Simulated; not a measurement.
# Cl6K2Ir, PBE with spin-orbit coupling: a self-consistent calculation at fixed positions

Program: an electronic-structure code (development build), plane waves with its own PAW datasets. The cell is a known structure type with other elements put in, at an estimated volume. It was generated, and needn't be a real material.

## Input

Lengths are in Å, energies in eV and positions fractional. Keys for the starting density, mixing and convergence are left out.

```yaml
crystal:
  lattice:
    - [6.836185, 0.0, 0.0]
    - [-3.418093, 5.920313, 0.0]
    - [0.0, 0.0, 5.492047]
  atoms:
    - { symbol: Cl, position: [0.1626, 0.8374, 0.226] }
    - { symbol: Cl, position: [0.1626, 0.3252, 0.226] }
    - { symbol: Cl, position: [0.6748, 0.8374, 0.226] }
    - { symbol: Cl, position: [0.8374, 0.1626, 0.774] }
    - { symbol: Cl, position: [0.3252, 0.1626, 0.774] }
    - { symbol: Cl, position: [0.8374, 0.6748, 0.774] }
    - { symbol: K, position: [0.3333, 0.6667, 0.7088] }
    - { symbol: K, position: [0.6667, 0.3333, 0.2912] }
    - { symbol: Ir, position: [0.0, 0.0, 0.0] }
kpoints:
  mp_grid: { grid: [3, 3, 4], shift: [0.0, 0.0, 0.0] }
magnetization:
  noncollinear: true
  spin_orbit: true
scf:
  occupations: { method: fermi_dirac }
hamiltonian:
  pseudopotentials: { kind: paw_fr }
  xc: pbe
basis:
  ecutwfc: 420
```

## Result

- Free energy: -21530.1416 eV per cell, -2392.2380 eV per atom (its zero depends on the PAW datasets)
- Energy extrapolated to zero smearing: -21530.0709 eV per cell
- Valence electrons: 77
- k-points at the start of the run: 14
- Spin: spinor wavefunctions, with every site's spin moment under 0.01 μB

Electrons near each atom are the smooth valence density's integral over a sphere (radii in Å: Cl 1.28, K 1.40, Ir 1.40). The spheres may overlap, only waves up to 11 Å⁻¹ are summed, and the values aren't ionic charges.

| Atom | Electrons |
|---|---|
| Cl 1 | 6.29 |
| Cl 2 | 6.29 |
| Cl 3 | 6.29 |
| Cl 4 | 6.29 |
| Cl 5 | 6.29 |
| Cl 6 | 6.29 |
| K 7 | 7.80 |
| K 8 | 7.80 |
| Ir 9 | 16.22 |

Long-wave Fourier components of the smooth valence density, as the integral over the cell of the density times exp(-iG·r), in electrons:

| h k l | d, Å | Re | Im |
|---|---|---|---|
| 0 1 0 | 5.920 | 14.0 | 0.00 |
| 1 0 0 | 5.920 | 14.0 | 0.00 |
| 1 -1 0 | 5.920 | 14.0 | 0.00 |
| 0 0 1 | 5.492 | 15.6 | 0.00 |
| 0 1 1 | 4.026 | 11.8 | 0.00 |
| 0 1 -1 | 4.026 | 17.2 | 0.00 |
| 1 0 1 | 4.026 | 17.2 | 0.00 |
| 1 0 -1 | 4.026 | 11.8 | 0.00 |
| 1 -1 1 | 4.026 | 11.8 | 0.00 |
| 1 -1 -1 | 4.026 | 17.2 | 0.00 |
| 1 1 0 | 3.418 | 13.8 | 0.00 |
| 2 -1 0 | 3.418 | 13.8 | 0.00 |
| 1 -2 0 | 3.418 | 13.8 | 0.00 |
| 0 2 0 | 2.960 | -5.56 | 0.00 |

This state isn't known to be the ground state.
